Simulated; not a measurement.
# Mn3O8Cd2, r2SCAN: a self-consistent calculation at fixed positions

Program: an electronic-structure code (development build), plane waves with its own PAW datasets. The cell is strained, with displaced atoms. It was generated, and needn't be a real material.

## Input

Lengths are in Å, energies in eV and positions fractional. Keys for the starting density, mixing and convergence are left out.

```yaml
crystal:
  lattice:
    - [0.003042, 5.843073, 0.014249]
    - [5.516609, -2.918707, -0.103022]
    - [1.76476, -0.010543, -4.624164]
  atoms:
    - { symbol: Mn, position: [0.258218, 0.99745, 0.005178] }
    - { symbol: Mn, position: [0.737816, 0.999416, 0.00372] }
    - { symbol: O, position: [0.07912, 0.166255, 0.095519] }
    - { symbol: O, position: [0.914345, 0.837757, 0.903404] }
    - { symbol: Mn, position: [0.9894, 0.99281, 0.507334] }
    - { symbol: O, position: [0.325093, 0.18256, 0.612201] }
    - { symbol: O, position: [0.144763, 0.820601, 0.387929] }
    - { symbol: O, position: [0.676173, 0.823905, 0.388739] }
    - { symbol: O, position: [0.862591, 0.189691, 0.604506] }
    - { symbol: Cd, position: [0.722322, 0.441261, 0.339955] }
    - { symbol: Cd, position: [0.274226, 0.553465, 0.657082] }
    - { symbol: O, position: [0.601393, 0.206129, 0.057358] }
    - { symbol: O, position: [0.397741, 0.801184, 0.923659] }
kpoints:
  mp_grid: { grid: [4, 4, 4], shift: [0.0, 0.0, 0.5] }
magnetization:
  spin_polarized: false
scf:
  occupations: { method: fermi_dirac }
  lower_state_search: "off"
hamiltonian:
  pseudopotentials: { kind: paw }
  xc: r2scan
basis:
  ecutwfc: 500
```

## Result

- Free energy: -32793.0510 eV per cell, -2522.5424 eV per atom (its zero depends on the PAW datasets)
- Energy extrapolated to zero smearing: -32792.7877 eV per cell
- Valence electrons: 133
- k-points at the start of the run: 32
- Spin: not polarised

Electrons near each atom are the smooth valence density's integral over a sphere (radii in Å: Mn 1.40, O 0.95, Cd 1.40). The spheres may overlap, only waves up to 11 Å⁻¹ are summed, and the values aren't ionic charges.

| Atom | Electrons |
|---|---|
| Mn 1 | 16.24 |
| Mn 2 | 16.22 |
| O 3 | 5.77 |
| O 4 | 5.80 |
| Mn 5 | 16.14 |
| O 6 | 5.72 |
| O 7 | 5.75 |
| O 8 | 5.76 |
| O 9 | 5.74 |
| Cd 10 | 18.63 |
| Cd 11 | 18.62 |
| O 12 | 5.68 |
| O 13 | 5.67 |

Long-wave Fourier components of the smooth valence density, as its integral over the cell times exp(-iG·r), in electrons:

| h k l | d, Å | Re | Im |
|---|---|---|---|
| 0 1 0 | 5.121 | 24.4 | -0.13 |
| 1 0 0 | 5.081 | 8.24 | 0.78 |
| 1 -1 0 | 5.069 | 6.90 | 0.47 |
| 0 0 1 | 4.593 | -3.44 | 0.17 |
| 0 1 1 | 4.310 | 22.7 | -0.35 |
| 1 -1 -1 | 3.777 | 14.0 | -1.26 |
| 1 0 1 | 3.762 | 13.7 | 0.07 |
| 1 0 -1 | 3.137 | -34.1 | -0.57 |
| 1 -1 1 | 3.123 | -33.2 | -0.26 |
| 1 1 0 | 2.951 | 24.8 | 1.16 |
| 1 -2 -1 | 2.951 | -35.8 | 0.23 |
| 1 1 1 | 2.948 | -35.1 | -1.48 |
| 1 -2 0 | 2.944 | 25.1 | -0.42 |
| 2 -1 0 | 2.921 | 16.9 | 1.47 |

This state isn't known to be the ground state.
